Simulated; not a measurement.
# Ag8Te4, r2SCAN: a self-consistent calculation at fixed positions

Program: an electronic-structure code (development build), plane waves with its own PAW datasets. The cell matches entry 2001429 of the Crystallography Open Database, at 1.007 times its volume per atom.

## Input

Lengths are in Å, energies in eV and positions fractional. Keys for the starting density, mixing and convergence are left out.

```yaml
crystal:
  lattice:
    - [8.18264881, 0.0, 0.0]
    - [0.0, 4.47820613, 0.0]
    - [-5.0521542, 0.0, 7.44518808]
  atoms:
    - { symbol: Ag, position: [0.0188, 0.1507, 0.37099] }
    - { symbol: Ag, position: [0.9812, 0.6507, 0.12901] }
    - { symbol: Ag, position: [0.9812, 0.8493, 0.62901] }
    - { symbol: Ag, position: [0.0188, 0.3493, 0.87099] }
    - { symbol: Ag, position: [0.3327, 0.8383, 0.99566] }
    - { symbol: Ag, position: [0.6673, 0.3383, 0.50434] }
    - { symbol: Ag, position: [0.6673, 0.1617, 0.00434] }
    - { symbol: Ag, position: [0.3327, 0.6617, 0.49566] }
    - { symbol: Te, position: [0.27179, 0.1584, 0.24247] }
    - { symbol: Te, position: [0.72821, 0.6584, 0.25753] }
    - { symbol: Te, position: [0.72821, 0.8416, 0.75753] }
    - { symbol: Te, position: [0.27179, 0.3416, 0.74247] }
kpoints:
  mp_grid: { grid: [3, 4, 3], shift: [0.5, 0.0, 0.0] }
magnetization:
  spin_polarized: false
scf:
  occupations: { method: fermi_dirac }
  lower_state_search: "off"
hamiltonian:
  pseudopotentials: { kind: paw }
  xc: r2scan
basis:
  ecutwfc: 500
```

## Result

- Free energy: -88811.8622 eV per cell, -7400.9885 eV per atom (its zero depends on the PAW datasets)
- Energy extrapolated to zero smearing: -88811.8516 eV per cell
- Valence electrons: 216
- k-points at the start of the run: 15
- Spin: not polarised

Electrons near each atom are the smooth valence density's integral over a sphere (radii in Å: Ag 1.40, Te 1.40). The spheres may overlap, only waves up to 11 Å⁻¹ are summed, and the values aren't ionic charges.

| Atom | Electrons |
|---|---|
| Ag 1 | 18.05 |
| Ag 2 | 18.05 |
| Ag 3 | 18.05 |
| Ag 4 | 18.05 |
| Ag 5 | 17.99 |
| Ag 6 | 17.99 |
| Ag 7 | 17.99 |
| Ag 8 | 17.99 |
| Te 9 | 14.14 |
| Te 10 | 14.14 |
| Te 11 | 14.14 |
| Te 12 | 14.14 |

Long-wave Fourier components of the smooth valence density, as its integral over the cell times exp(-iG·r), in electrons:

| h k l | d, Å | Re | Im |
|---|---|---|---|
| 1 0 0 | 6.771 | 26.7 | 0.00 |
| 1 0 -2 | 4.498 | -33.1 | 0.00 |
| 1 1 -1 | 3.851 | -12.4 | 0.00 |
| 1 -1 -1 | 3.851 | -12.4 | 0.00 |
| 0 1 1 | 3.837 | 8.41 | 0.00 |
| 0 1 -1 | 3.837 | 8.41 | 0.00 |
| 2 0 -2 | 3.772 | -1.39 | 0.00 |
| 1 1 0 | 3.735 | 0.24 | 0.00 |
| 1 -1 0 | 3.735 | -0.24 | 0.00 |
| 0 0 2 | 3.723 | 10.5 | 0.00 |
| 2 0 0 | 3.385 | -14.4 | 0.00 |
| 1 1 -2 | 3.174 | 27.6 | 0.00 |
| 1 -1 -2 | 3.174 | -27.6 | 0.00 |
| 2 1 -1 | 3.007 | -34.2 | 0.00 |

This state isn't known to be the ground state.
